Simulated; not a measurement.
# NaBe17O18, r2SCAN +U: a self-consistent calculation at fixed positions

Program: an electronic-structure code (development build), plane waves with its own PAW datasets. The cell is a crystal's, with a point defect. It was generated, and needn't be a real material.

## Input

Lengths are in Å, energies in eV and positions fractional. Keys for the starting density, mixing and convergence are left out.

```yaml
crystal:
  lattice:
    - [8.0839868, 0.0, 0.0]
    - [-4.0419934, 7.00093793, 0.0]
    - [0.0, 0.0, 4.35187956]
  atoms:
    - { symbol: Na, position: [0.103514034, 0.896485966, 0.008273217] }
    - { symbol: Be, position: [0.111111111, 0.222222222, 0.0] }
    - { symbol: Be, position: [0.103514034, 0.540361401, 0.008273217] }
    - { symbol: Be, position: [0.459638599, 0.896485966, 0.008273217] }
    - { symbol: Be, position: [0.444444444, 0.222222222, 0.0] }
    - { symbol: Be, position: [0.444444444, 0.555555556, 0.0] }
    - { symbol: Be, position: [0.777777778, 0.888888889, 0.0] }
    - { symbol: Be, position: [0.777777778, 0.222222222, 0.0] }
    - { symbol: Be, position: [0.777777778, 0.555555556, 0.0] }
    - { symbol: Be, position: [0.222222222, 0.777777778, 0.474194763] }
    - { symbol: Be, position: [0.222222222, 0.111111111, 0.5] }
    - { symbol: Be, position: [0.222222222, 0.444444444, 0.5] }
    - { symbol: Be, position: [0.555555556, 0.777777778, 0.5] }
    - { symbol: Be, position: [0.555555556, 0.111111111, 0.5] }
    - { symbol: Be, position: [0.555555556, 0.444444444, 0.5] }
    - { symbol: Be, position: [0.888888889, 0.777777778, 0.5] }
    - { symbol: Be, position: [0.888888889, 0.111111111, 0.5] }
    - { symbol: Be, position: [0.888888889, 0.444444444, 0.5] }
    - { symbol: O, position: [0.111111111, 0.888888889, 0.379] }
    - { symbol: O, position: [0.111111111, 0.222222222, 0.379] }
    - { symbol: O, position: [0.111111111, 0.555555556, 0.379] }
    - { symbol: O, position: [0.444444444, 0.888888889, 0.379] }
    - { symbol: O, position: [0.444444444, 0.222222222, 0.379] }
    - { symbol: O, position: [0.444444444, 0.555555556, 0.379] }
    - { symbol: O, position: [0.777777778, 0.888888889, 0.379] }
    - { symbol: O, position: [0.777777778, 0.222222222, 0.379] }
    - { symbol: O, position: [0.777777778, 0.555555556, 0.379] }
    - { symbol: O, position: [0.222222222, 0.777777778, 0.879], spin: 1.0 }
    - { symbol: O, position: [0.222222222, 0.111111111, 0.879] }
    - { symbol: O, position: [0.222222222, 0.444444444, 0.879] }
    - { symbol: O, position: [0.555555556, 0.777777778, 0.879] }
    - { symbol: O, position: [0.555555556, 0.111111111, 0.879] }
    - { symbol: O, position: [0.555555556, 0.444444444, 0.879] }
    - { symbol: O, position: [0.888888889, 0.777777778, 0.879] }
    - { symbol: O, position: [0.888888889, 0.111111111, 0.879] }
    - { symbol: O, position: [0.888888889, 0.444444444, 0.879] }
kpoints:
  mp_grid: { grid: [3, 3, 4], shift: [0.0, 0.0, 0.0] }
magnetization:
  spin_polarized: true
scf:
  occupations: { method: fermi_dirac }
hamiltonian:
  pseudopotentials: { kind: paw }
  xc: r2scan
  hubbard:
    projectors: all-electron-ortho-atomic
    sites: [{ species: O, l: p, u_eff: 7.94 }]
basis:
  ecutwfc: 500
```

## Result

- Free energy: -13330.9659 eV per cell, -370.3046 eV per atom (its zero depends on the PAW datasets)
- Energy extrapolated to zero smearing: -13330.9659 eV per cell
- Valence electrons: 151
- k-points at the start of the run: 14
- Spin: collinear
- Total spin moment of the cell: about 1.0 μB

Electrons near each atom are the smooth valence density's integral over a sphere (radii in Å: Na 1.40, Be 1.31, O 0.95). The spheres may overlap, only waves up to 11 Å⁻¹ are summed, and the values aren't ionic charges. The spin moments are the program's own, from other spheres that don't overlap.

| Atom | Electrons | Spin moment, μB |
|---|---|---|
| Na 1 | 13.11 | 0.02 |
| Be 2 | 4.46 | 0.00 |
| Be 3 | 4.47 | 0.00 |
| Be 4 | 4.47 | 0.00 |
| Be 5 | 4.46 | 0.00 |
| Be 6 | 4.44 | 0.00 |
| Be 7 | 4.46 | 0.00 |
| Be 8 | 4.46 | 0.00 |
| Be 9 | 4.46 | 0.00 |
| Be 10 | 4.47 | 0.00 |
| Be 11 | 4.46 | 0.00 |
| Be 12 | 4.45 | 0.00 |
| Be 13 | 4.45 | 0.00 |
| Be 14 | 4.44 | 0.00 |
| Be 15 | 4.44 | 0.00 |
| Be 16 | 4.46 | 0.00 |
| Be 17 | 4.44 | 0.00 |
| Be 18 | 4.44 | 0.00 |
| O 19 | 6.12 | 0.01 |
| O 20 | 6.06 | 0.00 |
| O 21 | 6.07 | 0.00 |
| O 22 | 6.07 | 0.00 |
| O 23 | 6.06 | 0.00 |
| O 24 | 6.06 | 0.00 |
| O 25 | 6.06 | 0.00 |
| O 26 | 6.06 | 0.00 |
| O 27 | 6.06 | 0.00 |
| O 28 | 5.65 | 0.75 |
| O 29 | 6.12 | 0.00 |
| O 30 | 6.06 | 0.01 |
| O 31 | 6.06 | 0.01 |
| O 32 | 6.06 | 0.00 |
| O 33 | 6.06 | 0.00 |
| O 34 | 6.12 | 0.00 |
| O 35 | 6.06 | 0.00 |
| O 36 | 6.06 | 0.00 |

Long-wave Fourier components of the smooth valence density, as its integral over the cell times exp(-iG·r), in electrons:

| h k l | d, Å | Re | Im |
|---|---|---|---|
| 1 -1 0 | 7.001 | 2.44 | -6.66 |
| 0 1 0 | 7.001 | 5.62 | 3.76 |
| 1 0 0 | 7.001 | 5.62 | -3.76 |
| 0 0 1 | 4.352 | 6.49 | -0.76 |
| 1 -2 0 | 4.042 | -2.27 | -6.66 |
| 2 -1 0 | 4.042 | -2.27 | -6.66 |
| 1 1 0 | 4.042 | 6.08 | 0.00 |
| 1 -1 1 | 3.696 | 1.71 | -5.75 |
| 1 -1 -1 | 3.696 | 2.47 | -6.50 |
| 0 1 1 | 3.696 | 5.75 | 3.28 |
| 0 1 -1 | 3.696 | 4.57 | 3.90 |
| 1 0 1 | 3.696 | 4.57 | -3.90 |
| 1 0 -1 | 3.696 | 5.75 | -3.28 |
| 2 -2 0 | 3.501 | -5.86 | -3.87 |

This state isn't known to be the ground state.
